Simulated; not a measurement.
# Fe4C4O12, PBE +U: a self-consistent calculation at fixed positions

Program: an electronic-structure code (development build), plane waves with its own PAW datasets. The cell matches entry 9015997 of the Crystallography Open Database, at 0.975 times its volume per atom.

## Input

Lengths are in Å, energies in eV and positions fractional. Keys for the starting density, mixing and convergence are left out.

```yaml
crystal:
  lattice:
    - [0.0, 2.49976326, 8.42085737]
    - [-2.16486589, -1.24989154, 8.42085737]
    - [2.16486589, -1.24989154, 8.42085737]
  atoms:
    - { symbol: Fe, position: [0.0, 0.0, 0.0] }
    - { symbol: Fe, position: [0.5, 0.5, 0.5] }
    - { symbol: Fe, position: [0.25, 0.25, 0.25] }
    - { symbol: Fe, position: [0.75, 0.75, 0.75] }
    - { symbol: C, position: [0.125, 0.125, 0.125] }
    - { symbol: C, position: [0.625, 0.625, 0.625] }
    - { symbol: C, position: [0.375, 0.375, 0.375] }
    - { symbol: C, position: [0.875, 0.875, 0.875] }
    - { symbol: O, position: [0.125, 0.8365, 0.4135] }
    - { symbol: O, position: [0.625, 0.3365, 0.9135] }
    - { symbol: O, position: [0.4135, 0.125, 0.8365] }
    - { symbol: O, position: [0.9135, 0.625, 0.3365] }
    - { symbol: O, position: [0.3365, 0.9135, 0.625] }
    - { symbol: O, position: [0.8365, 0.4135, 0.125] }
    - { symbol: O, position: [0.375, 0.6635, 0.0865] }
    - { symbol: O, position: [0.875, 0.1635, 0.5865] }
    - { symbol: O, position: [0.0865, 0.375, 0.6635] }
    - { symbol: O, position: [0.5865, 0.875, 0.1635] }
    - { symbol: O, position: [0.1635, 0.5865, 0.875] }
    - { symbol: O, position: [0.6635, 0.0865, 0.375] }
kpoints:
  mp_grid: { grid: [5, 5, 5], shift: [0.5, 0.5, 0.5] }
magnetization:
  spin_polarized: false
scf:
  occupations: { method: fermi_dirac }
hamiltonian:
  pseudopotentials: { kind: paw }
  xc: pbe
  hubbard:
    projectors: all-electron-ortho-atomic
    sites: [{ species: Fe, l: d, u_eff: 5.48 }]
basis:
  ecutwfc: 420
```

## Result

- Free energy: -25711.8324 eV per cell, -1285.5916 eV per atom (its zero depends on the PAW datasets)
- Energy extrapolated to zero smearing: -25711.8324 eV per cell
- Valence electrons: 152
- k-points at the start of the run: 19
- Spin: not polarised

Electrons near each atom are the smooth valence density's integral over a sphere (radii in Å: Fe 1.40, C 1.06, O 0.95). The spheres may overlap, only waves up to 11 Å⁻¹ are summed, and the values aren't ionic charges.

| Atom | Electrons |
|---|---|
| Fe 1 | 17.53 |
| Fe 2 | 17.53 |
| Fe 3 | 17.53 |
| Fe 4 | 17.53 |
| C 5 | 6.47 |
| C 6 | 6.47 |
| C 7 | 6.47 |
| C 8 | 6.47 |
| O 9 | 6.18 |
| O 10 | 6.18 |
| O 11 | 6.18 |
| O 12 | 6.18 |
| O 13 | 6.18 |
| O 14 | 6.18 |
| O 15 | 6.18 |
| O 16 | 6.18 |
| O 17 | 6.18 |
| O 18 | 6.18 |
| O 19 | 6.18 |
| O 20 | 6.18 |

Eigenvalues of the Hubbard occupation matrices (for one spin):

- Fe 1 3d: 0.19 0.19 0.98 0.98 0.98
- Fe 2 3d: 0.19 0.19 0.98 0.98 0.98
- Fe 3 3d: 0.19 0.19 0.98 0.98 0.98
- Fe 4 3d: 0.19 0.19 0.98 0.98 0.98

Long-wave Fourier components of the smooth valence density, as its integral over the cell times exp(-iG·r), in electrons:

| h k l | d, Å | Re | Im |
|---|---|---|---|
| 1 1 2 | 3.224 | 29.1 | 0.00 |
| 1 2 1 | 3.224 | 29.1 | 0.00 |
| 2 1 1 | 3.224 | 29.1 | 0.00 |
| 2 3 3 | 2.415 | 53.9 | 0.00 |
| 3 2 3 | 2.415 | 53.9 | 0.00 |
| 3 3 2 | 2.415 | 53.9 | 0.00 |
| 1 0 -1 | 2.165 | 23.2 | 0.00 |
| 1 -1 0 | 2.165 | 23.2 | 0.00 |
| 0 1 -1 | 2.165 | 23.2 | 0.00 |
| 4 4 4 | 2.105 | -8.69 | 0.00 |
| 1 2 3 | 1.925 | 27.9 | 0.00 |
| 3 1 2 | 1.925 | 27.9 | 0.00 |
| 1 3 2 | 1.925 | -27.9 | 0.00 |
| 2 1 3 | 1.925 | -27.9 | 0.00 |

This state isn't known to be the ground state.
